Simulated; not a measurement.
# Mn3Rh, PBE0: a self-consistent calculation at fixed positions

Program: an electronic-structure code (development build), plane waves with its own PAW datasets. The cell is strained, with displaced atoms. It was generated, and needn't be a real material.

## Input

Lengths are in Å, energies in eV and positions fractional. Keys for the starting density, mixing and convergence are left out.

```yaml
crystal:
  lattice:
    - [3.87767, 0.047316, -0.008581]
    - [0.047316, 3.897551, 0.054382]
    - [-0.008581, 0.054382, 3.872556]
  atoms:
    - { symbol: Mn, position: [0.998435, 0.491654, 0.503362], spin: 4.5 }
    - { symbol: Mn, position: [0.496781, 0.9989, 0.499509], spin: 4.5 }
    - { symbol: Mn, position: [0.505738, 0.504818, 0.991736], spin: 4.5 }
    - { symbol: Rh, position: [0.990751, 0.996211, 0.99872], spin: 1.0 }
kpoints:
  mp_grid: { grid: [3, 3, 3], shift: [0, 0, 0] }
magnetization:
  spin_polarized: true
scf:
  occupations: { method: fermi_dirac }
hamiltonian:
  pseudopotentials: { kind: paw }
  xc: pbe0
basis:
  ecutwfc: 420
```

## Result

The hybrid ran on the mesh above. Its free energy and density were then corrected to a 5×5×5 mesh, by adding the change that a PBE run showed between the two meshes.

- Free energy: -18100.1331 eV per cell, -4525.0333 eV per atom (its zero depends on the PAW datasets)
- Valence electrons: 62
- k-points at the start of the run: 14
- Spin: collinear
- Total spin moment of the cell: about 4.2 μB

Electrons near each atom are the smooth valence density's integral over a sphere (radii in Å: Mn 1.40, Rh 1.40). The spheres may overlap, only waves up to 11 Å⁻¹ are summed, and the values aren't ionic charges. The spin moments are the program's own, from other spheres that don't overlap.

| Atom | Electrons | Spin moment, μB |
|---|---|---|
| Mn 1 | 14.30 | -4.25 |
| Mn 2 | 14.32 | 4.11 |
| Mn 3 | 14.32 | 4.10 |
| Rh 4 | 16.42 | 0.16 |

Long-wave Fourier components of the smooth valence density, as the integral over the cell of the density times exp(-iG·r), in electrons:

| h k l | d, Å | Re | Im |
|---|---|---|---|
| 0 1 0 | 3.896 | 1.11 | 0.13 |
| 1 0 0 | 3.877 | 1.01 | 1.06 |
| 0 0 1 | 3.871 | 1.07 | 0.94 |
| 0 1 1 | 2.785 | 0.14 | 0.32 |
| 1 1 0 | 2.782 | 0.17 | -0.71 |
| 1 0 -1 | 2.746 | 0.19 | 1.22 |
| 1 0 1 | 2.733 | 0.12 | 0.84 |
| 1 -1 0 | 2.715 | 0.13 | 0.57 |
| 0 1 -1 | 2.708 | 0.10 | 1.62 |
| 1 1 1 | 2.277 | 33.2 | 1.20 |
| 1 -1 -1 | 2.247 | 32.8 | -0.37 |
| 1 1 -1 | 2.242 | 32.6 | 0.48 |
| 1 -1 1 | 2.199 | 32.1 | 0.32 |
| 0 2 0 | 1.948 | 28.2 | 0.72 |

This state isn't known to be the ground state. The atoms' spin moments are those before the correction to the finer mesh.
